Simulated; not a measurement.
# Hg2Ag2V2P8, a composed functional: a self-consistent calculation at fixed positions

Program: an electronic-structure code (development build), plane waves with its own PAW datasets. The cell is a known structure type with other elements put in, at an estimated volume. It was generated, and needn't be a real material.

## Input

Lengths are in Å, energies in eV and positions fractional. Keys for the starting density, mixing and convergence are left out.

```yaml
crystal:
  lattice:
    - [0.0, 6.341408, 0.0]
    - [5.655665, -3.170704, 0.0]
    - [0.644336, 0.0, -8.077188]
  atoms:
    - { symbol: Hg, position: [0.0005, 0.0, 0.5] }
    - { symbol: Hg, position: [0.9999, 0.0, 0.0] }
    - { symbol: Ag, position: [0.63863, 0.27806, 0.24478] }
    - { symbol: Ag, position: [0.36057, 0.72194, 0.75522] }
    - { symbol: V, position: [0.68256, 0.37192, 0.7516] }
    - { symbol: V, position: [0.31064, 0.62808, 0.2484] }
    - { symbol: P, position: [0.341, 0.282, 0.7685] }
    - { symbol: P, position: [0.059, 0.718, 0.2315] }
    - { symbol: P, position: [0.9223, 0.735, 0.738] }
    - { symbol: P, position: [0.1873, 0.265, 0.262] }
    - { symbol: P, position: [0.4965, 0.751, 0.4481] }
    - { symbol: P, position: [0.7455, 0.249, 0.5519] }
    - { symbol: P, position: [0.7728, 0.2396, 0.949] }
    - { symbol: P, position: [0.5332, 0.7604, 0.051] }
kpoints:
  mp_grid: { grid: [3, 3, 3], shift: [0.0, 0.0, 0.5] }
magnetization:
  spin_polarized: false
scf:
  occupations: { method: fermi_dirac }
  lower_state_search: "off"
hamiltonian:
  pseudopotentials: { kind: paw }
  xc: { exchange: { slater: 0.47, pbe: 0.53 }, correlation: pbesol }
basis:
  ecutwfc: 420
```

## Result

- Free energy: -53966.7951 eV per cell, -3854.7711 eV per atom (its zero depends on the PAW datasets)
- Energy extrapolated to zero smearing: -53966.6552 eV per cell
- Valence electrons: 144
- k-points at the start of the run: 10
- Spin: not polarised

Electrons near each atom are the smooth valence density's integral over a sphere (radii in Å: Hg 1.40, Ag 1.40, V 1.40, P 1.39). The spheres may overlap, only waves up to 11 Å⁻¹ are summed, and the values aren't ionic charges.

| Atom | Electrons |
|---|---|
| Hg 1 | 18.74 |
| Hg 2 | 18.67 |
| Ag 3 | 17.92 |
| Ag 4 | 17.92 |
| V 5 | 13.92 |
| V 6 | 13.92 |
| P 7 | 4.72 |
| P 8 | 4.72 |
| P 9 | 4.69 |
| P 10 | 4.69 |
| P 11 | 4.65 |
| P 12 | 4.65 |
| P 13 | 4.73 |
| P 14 | 4.73 |

Long-wave Fourier components of the smooth valence density, as its integral over the cell times exp(-iG·r), in electrons:

| h k l | d, Å | Re | Im |
|---|---|---|---|
| 0 0 1 | 8.077 | 1.76 | 0.00 |
| 0 1 0 | 5.638 | 11.1 | 0.00 |
| 1 0 0 | 5.527 | 3.25 | 1.57 |
| 1 -1 0 | 5.527 | 3.25 | 1.57 |
| 0 1 1 | 4.806 | -11.7 | 0.00 |
| 1 0 1 | 4.647 | -0.66 | -0.93 |
| 1 -1 -1 | 4.647 | -0.66 | -0.93 |
| 1 0 -1 | 4.481 | -0.15 | 1.66 |
| 1 -1 1 | 4.481 | -0.15 | 1.66 |
| 0 1 -1 | 4.460 | 11.4 | 0.00 |
| 0 0 2 | 4.039 | -21.9 | 0.00 |
| 0 1 2 | 3.414 | 46.6 | 0.00 |
| 1 0 2 | 3.323 | 46.8 | 6.36 |
| 1 -1 -2 | 3.323 | 46.8 | 6.36 |

This state isn't known to be the ground state.
